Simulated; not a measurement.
# Hg2P2O8Li2F, r2SCAN: a self-consistent calculation at fixed positions

Program: an electronic-structure code (development build), plane waves with its own PAW datasets. The cell is a crystal's, with a point defect. It was generated, and needn't be a real material.

## Input

Lengths are in Å, energies in eV and positions fractional. Keys for the starting density, mixing and convergence are left out.

```yaml
crystal:
  lattice:
    - [4.859379, -0.066642, 0.04476]
    - [-0.066642, 4.80381, -0.011842]
    - [0.078434, -0.02075, 8.525278]
  atoms:
    - { symbol: Hg, position: [0.519382, 0.016479, 0.161271] }
    - { symbol: Hg, position: [0.975231, 0.473269, 0.836468] }
    - { symbol: P, position: [0.991592, 0.456962, 0.263594] }
    - { symbol: P, position: [0.503781, 0.015919, 0.730714] }
    - { symbol: O, position: [0.165639, 0.341116, 0.132929] }
    - { symbol: O, position: [0.301633, 0.822447, 0.874326] }
    - { symbol: O, position: [0.77058, 0.736286, 0.107143] }
    - { symbol: O, position: [0.677113, 0.180197, 0.863745] }
    - { symbol: O, position: [0.147, 0.675572, 0.375682] }
    - { symbol: O, position: [0.655757, 0.810156, 0.626308] }
    - { symbol: O, position: [0.81045, 0.301363, 0.362047] }
    - { symbol: O, position: [0.315847, 0.221051, 0.631237] }
    - { symbol: Li, position: [0.523931, 0.483123, 0.504948] }
    - { symbol: Li, position: [0.009379, 0.029924, 0.524917] }
    - { symbol: F, position: [0.978762, 0.006176, 0.005891] }
kpoints:
  mp_grid: { grid: [4, 4, 2], shift: [0.0, 0.5, 0.5] }
magnetization:
  spin_polarized: false
scf:
  occupations: { method: fermi_dirac }
  lower_state_search: "off"
hamiltonian:
  pseudopotentials: { kind: paw }
  xc: r2scan
basis:
  ecutwfc: 500
```

## Result

- Free energy: -34938.5067 eV per cell, -2329.2338 eV per atom (its zero depends on the PAW datasets)
- Energy extrapolated to zero smearing: -34938.4377 eV per cell
- Valence electrons: 111
- k-points at the start of the run: 16
- Spin: not polarised

Electrons near each atom are the smooth valence density's integral over a sphere (radii in Å: Hg 1.40, P 1.39, O 0.95, Li 1.40, F 0.96). The spheres may overlap, only waves up to 11 Å⁻¹ are summed, and the values aren't ionic charges.

| Atom | Electrons |
|---|---|
| Hg 1 | 18.60 |
| Hg 2 | 18.45 |
| P 3 | 8.92 |
| P 4 | 8.09 |
| O 5 | 5.87 |
| O 6 | 5.58 |
| O 7 | 5.54 |
| O 8 | 5.83 |
| O 9 | 5.79 |
| O 10 | 5.90 |
| O 11 | 6.04 |
| O 12 | 5.83 |
| Li 13 | 3.21 |
| Li 14 | 2.92 |
| F 15 | 6.63 |

Long-wave Fourier components of the smooth valence density, as its integral over the cell times exp(-iG·r), in electrons:

| h k l | d, Å | Re | Im |
|---|---|---|---|
| 0 0 1 | 8.524 | 20.5 | 0.90 |
| 1 0 0 | 4.857 | 5.64 | 6.28 |
| 0 1 0 | 4.802 | 6.66 | -6.03 |
| 0 0 2 | 4.262 | -10.2 | -1.48 |
| 1 0 1 | 4.254 | 6.28 | 11.5 |
| 0 1 -1 | 4.192 | 7.45 | 9.67 |
| 1 0 -1 | 4.187 | 4.92 | -4.63 |
| 0 1 1 | 4.176 | 8.50 | -10.6 |
| 1 -1 0 | 3.463 | -27.5 | 4.81 |
| 1 1 0 | 3.369 | -26.8 | 0.43 |
| 1 0 2 | 3.233 | 4.55 | 25.3 |
| 1 -1 1 | 3.227 | -8.63 | 3.16 |
| 0 1 -2 | 3.195 | 4.65 | 28.4 |
| 1 -1 -1 | 3.190 | -13.3 | 1.77 |

This state isn't known to be the ground state.
